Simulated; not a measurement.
# CoW2B2, PBE: a self-consistent calculation at fixed positions

Program: an electronic-structure code (development build), plane waves with its own PAW datasets. The cell is strained, with displaced atoms. It was generated, and needn't be a real material.

## Input

Lengths are in Å, energies in eV and positions fractional. Keys for the starting density, mixing and convergence are left out.

```yaml
crystal:
  lattice:
    - [0.015659, -0.000225, 3.156333]
    - [3.521525, -2.261811, 1.595763]
    - [3.513788, 2.274092, -1.560892]
  atoms:
    - { symbol: Co, position: [0.994702, 0.001198, 0.995228] }
    - { symbol: W, position: [0.50263, 0.698165, 0.699549] }
    - { symbol: W, position: [0.504351, 0.292778, 0.294606] }
    - { symbol: B, position: [0.803018, 0.702836, 0.298428] }
    - { symbol: B, position: [0.195083, 0.298973, 0.694994] }
kpoints:
  mp_grid: { grid: [7, 5, 5], shift: [0.0, 0.5, 0.0] }
magnetization:
  spin_polarized: false
scf:
  occupations: { method: methfessel_paxton, width: 0.053 }
  lower_state_search: "off"
hamiltonian:
  pseudopotentials: { kind: paw }
  xc: pbe
basis:
  ecutwfc: 420
```

## Result

- Free energy: -26209.8869 eV per cell, -5241.9774 eV per atom (its zero depends on the PAW datasets)
- Energy extrapolated to zero smearing: -26209.8868 eV per cell
- Valence electrons: 51
- k-points at the start of the run: 88
- Spin: not polarised

Electrons near each atom are the smooth valence density's integral over a sphere (radii in Å: Co 1.39, W 1.40, B 1.15). The spheres may overlap, only waves up to 11 Å⁻¹ are summed, and the values aren't ionic charges.

| Atom | Electrons |
|---|---|
| Co 1 | 17.78 |
| W 2 | 12.85 |
| W 3 | 12.84 |
| B 4 | 3.36 |
| B 5 | 3.37 |

Long-wave Fourier components of the smooth valence density, as its integral over the cell times exp(-iG·r), in electrons:

| h k l | d, Å | Re | Im |
|---|---|---|---|
| 0 0 1 | 3.818 | 7.38 | 0.30 |
| 0 1 0 | 3.806 | 7.50 | -0.26 |
| 0 1 1 | 3.518 | 2.78 | -0.32 |
| 1 1 0 | 2.890 | 14.0 | 0.35 |
| 1 0 -1 | 2.869 | 13.8 | -0.08 |
| 1 1 -1 | 2.591 | 0.13 | 0.09 |
| 1 0 0 | 2.591 | 0.24 | 0.66 |
| 0 1 -1 | 2.268 | 19.1 | -0.26 |
| 1 1 1 | 2.096 | 17.3 | 0.74 |
| 1 2 0 | 2.092 | 17.2 | 0.43 |
| 0 1 2 | 2.086 | 16.0 | 0.94 |
| 0 2 1 | 2.080 | 16.1 | 0.64 |
| 1 0 -2 | 2.080 | 17.1 | -0.68 |
| 1 -1 -1 | 2.076 | 17.1 | -0.37 |

This state isn't known to be the ground state.
